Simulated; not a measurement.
# SeH2, LC-ωPBE: a self-consistent calculation at fixed positions

Program: an electronic-structure code (development build), plane waves with its own PAW datasets. The system is an isolated atom, molecule or cluster in a periodic box.

## Input

Lengths are in Å, energies in eV and positions fractional. Keys for the starting density, mixing and convergence are left out.

```yaml
crystal:
  lattice:
    - [11.198732, 0.0, 0.0]
    - [0.0, 13.285712, 0.0]
    - [0.0, 0.0, 12.049959]
  atoms:
    - { symbol: Se, position: [0.488632127, 0.511504418, 0.545885602] }
    - { symbol: H, position: [0.511367873, 0.411875544, 0.492340345] }
    - { symbol: H, position: [0.497042101, 0.588124456, 0.454114398] }
kpoints:
  mp_grid: { grid: [1, 1, 1], shift: [0, 0, 0] }
magnetization:
  spin_polarized: false
scf:
  occupations: { method: fermi_dirac }
hamiltonian:
  pseudopotentials: { kind: paw }
  xc: lc_wpbe
basis:
  ecutwfc: 420
```

## Result

- Free energy: -5501.6250 eV per cell, -1833.8750 eV per atom (its zero depends on the PAW datasets)
- Valence electrons: 18
- k-points at the start of the run: 1
- Spin: not polarised

Electrons near each atom are the smooth valence density's integral over a sphere (radii in Å: Se 1.40, H 0.66). The spheres may overlap, only waves up to 11 Å⁻¹ are summed, and the values aren't ionic charges.

| Atom | Electrons |
|---|---|
| Se 1 | 15.24 |
| H 2 | 0.68 |
| H 3 | 0.67 |

Long-wave Fourier components of the smooth valence density, as its integral over the cell times exp(-iG·r), in electrons:

| h k l | d, Å | Re | Im |
|---|---|---|---|
| 0 1 0 | 13.286 | -17.3 | 1.14 |
| 0 0 1 | 12.050 | -16.8 | 4.17 |
| 1 0 0 | 11.199 | -17.3 | -1.06 |
| 0 1 1 | 8.926 | 15.9 | -5.15 |
| 0 1 -1 | 8.926 | 16.4 | 3.06 |
| 1 1 0 | 8.563 | 16.7 | -0.05 |
| 1 -1 0 | 8.563 | 16.5 | 2.15 |
| 1 0 1 | 8.203 | 16.4 | -3.01 |
| 1 0 -1 | 8.203 | 15.9 | 5.00 |
| 1 1 1 | 6.980 | -15.7 | 3.99 |
| 1 1 -1 | 6.980 | -15.6 | -3.94 |
| 1 -1 1 | 6.980 | -15.9 | 1.95 |
| 1 -1 -1 | 6.980 | -14.9 | -5.92 |
| 0 2 0 | 6.643 | 15.4 | -2.13 |

This state isn't known to be the ground state.
